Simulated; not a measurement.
# Th2Pb6, r2SCAN: a self-consistent calculation at fixed positions

Program: an electronic-structure code (development build), plane waves with its own PAW datasets. The cell is disordered. It was generated, and needn't be a real material.

## Input

Lengths are in Å, energies in eV and positions fractional. Keys for the starting density, mixing and convergence are left out.

```yaml
crystal:
  lattice:
    - [6.46894, 0.339872, 0.030816]
    - [0.295881, 5.520397, -0.244354]
    - [-0.978557, 0.633438, 6.738022]
  atoms:
    - { symbol: Th, position: [0.768405, 0.610227, 0.147139] }
    - { symbol: Th, position: [0.297468, 0.767726, 0.68764] }
    - { symbol: Pb, position: [0.527603, 0.131831, 0.408827] }
    - { symbol: Pb, position: [0.820226, 0.980201, 0.769932] }
    - { symbol: Pb, position: [0.107083, 0.111665, 0.127138] }
    - { symbol: Pb, position: [0.039291, 0.307487, 0.542584] }
    - { symbol: Pb, position: [0.459797, 0.234695, 0.92627] }
    - { symbol: Pb, position: [0.282688, 0.584119, 0.231992] }
kpoints:
  mp_grid: { grid: [3, 4, 3], shift: [0.0, 0.0, 0.0] }
magnetization:
  spin_polarized: false
scf:
  occupations: { method: fermi_dirac }
  lower_state_search: "off"
hamiltonian:
  pseudopotentials: { kind: paw }
  xc: r2scan
basis:
  ecutwfc: 500
```

## Result

- Free energy: -98013.1725 eV per cell, -12251.6466 eV per atom (its zero depends on the PAW datasets)
- Energy extrapolated to zero smearing: -98013.0879 eV per cell
- Valence electrons: 108
- k-points at the start of the run: 19
- Spin: not polarised

Electrons near each atom are the smooth valence density's integral over a sphere (radii in Å: Th 1.40, Pb 1.40). The spheres may overlap, only waves up to 11 Å⁻¹ are summed, and the values aren't ionic charges.

| Atom | Electrons |
|---|---|
| Th 1 | 8.46 |
| Th 2 | 8.49 |
| Pb 3 | 12.15 |
| Pb 4 | 12.22 |
| Pb 5 | 12.19 |
| Pb 6 | 12.17 |
| Pb 7 | 12.22 |
| Pb 8 | 12.27 |

Long-wave Fourier components of the smooth valence density, as its integral over the cell times exp(-iG·r), in electrons:

| h k l | d, Å | Re | Im |
|---|---|---|---|
| 0 0 1 | 6.766 | 2.33 | -5.47 |
| 1 0 0 | 6.380 | -1.34 | -11.9 |
| 0 1 0 | 5.494 | 9.47 | -17.1 |
| 1 0 -1 | 5.001 | 6.60 | -0.73 |
| 1 1 0 | 4.415 | -1.49 | 9.70 |
| 0 1 1 | 4.387 | 0.21 | 16.4 |
| 1 0 1 | 4.351 | -12.6 | 2.56 |
| 0 1 -1 | 4.153 | 1.43 | -10.6 |
| 1 -1 0 | 3.950 | 1.76 | 7.72 |
| 1 1 -1 | 3.787 | 11.5 | -0.38 |
| 1 -1 -1 | 3.616 | 22.8 | -11.3 |
| 1 1 1 | 3.614 | -2.36 | 5.32 |
| 0 0 2 | 3.383 | -5.42 | -5.89 |
| 1 -1 1 | 3.238 | 12.7 | -12.1 |

This state isn't known to be the ground state.
